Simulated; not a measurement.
# Zn2Pb2Ca, a composed functional: a self-consistent calculation at fixed positions

Program: an electronic-structure code (development build), plane waves with its own PAW datasets. The cell is a known structure type with other elements put in, at an estimated volume, with no exact symmetry. It was generated, and needn't be a real material.

## Input

Lengths are in Å, energies in eV and positions fractional. Keys for the starting density, mixing and convergence are left out.

```yaml
crystal:
  lattice:
    - [2.24541497, 3.8688065, 0.03587465]
    - [-2.26091669, 3.87775689, 0.03189458]
    - [0.00673857, 0.06623828, 7.59713125]
  atoms:
    - { symbol: Zn, position: [0.3523, 0.321004, 0.635362] }
    - { symbol: Zn, position: [0.71601, 0.660302, 0.364784] }
    - { symbol: Pb, position: [0.35165, 0.354011, 0.255692] }
    - { symbol: Pb, position: [0.663344, 0.658036, 0.742141] }
    - { symbol: Ca, position: [0.985563, 0.986368, 0.999493] }
kpoints:
  mp_grid: { grid: [5, 5, 3], shift: [0.5, 0.0, 0.0] }
magnetization:
  spin_polarized: false
scf:
  occupations: { method: fermi_dirac }
  lower_state_search: "off"
hamiltonian:
  pseudopotentials: { kind: paw }
  xc:
    exchange: { pbe: { weight: 1.0, kappa: 0.533, mu: 0.1031 } }
    correlation: lyp
basis:
  ecutwfc: 420
```

## Result

- Free energy: -31678.3886 eV per cell, -6335.6777 eV per atom (its zero depends on the PAW datasets)
- Energy extrapolated to zero smearing: -31678.3352 eV per cell
- Valence electrons: 62
- k-points at the start of the run: 38
- Spin: not polarised

Electrons near each atom are the smooth valence density's integral over a sphere (radii in Å: Zn 1.40, Pb 1.40, Ca 1.40). The spheres may overlap, only waves up to 11 Å⁻¹ are summed, and the values aren't ionic charges.

| Atom | Electrons |
|---|---|
| Zn 1 | 11.20 |
| Zn 2 | 11.21 |
| Pb 3 | 12.20 |
| Pb 4 | 12.19 |
| Ca 5 | 8.44 |

Long-wave Fourier components of the smooth valence density, as its integral over the cell times exp(-iG·r), in electrons:

| h k l | d, Å | Re | Im |
|---|---|---|---|
| 0 0 1 | 7.596 | -7.06 | 0.03 |
| 0 1 0 | 3.902 | -13.4 | 0.45 |
| 1 0 0 | 3.888 | -11.5 | 2.80 |
| 1 1 0 | 3.873 | -11.2 | 3.52 |
| 0 0 2 | 3.798 | -14.3 | -0.21 |
| 0 1 1 | 3.481 | 10.2 | 2.01 |
| 1 0 1 | 3.476 | 9.27 | -2.55 |
| 1 1 1 | 3.475 | 18.6 | 0.45 |
| 0 1 -1 | 3.461 | 14.4 | -0.49 |
| 1 0 -1 | 3.447 | 13.4 | 1.35 |
| 1 1 -1 | 3.426 | 8.21 | -0.27 |
| 1 1 2 | 2.736 | 22.6 | -1.55 |
| 0 1 2 | 2.732 | 0.98 | -0.48 |
| 1 0 2 | 2.731 | 0.32 | 3.11 |

This state isn't known to be the ground state.
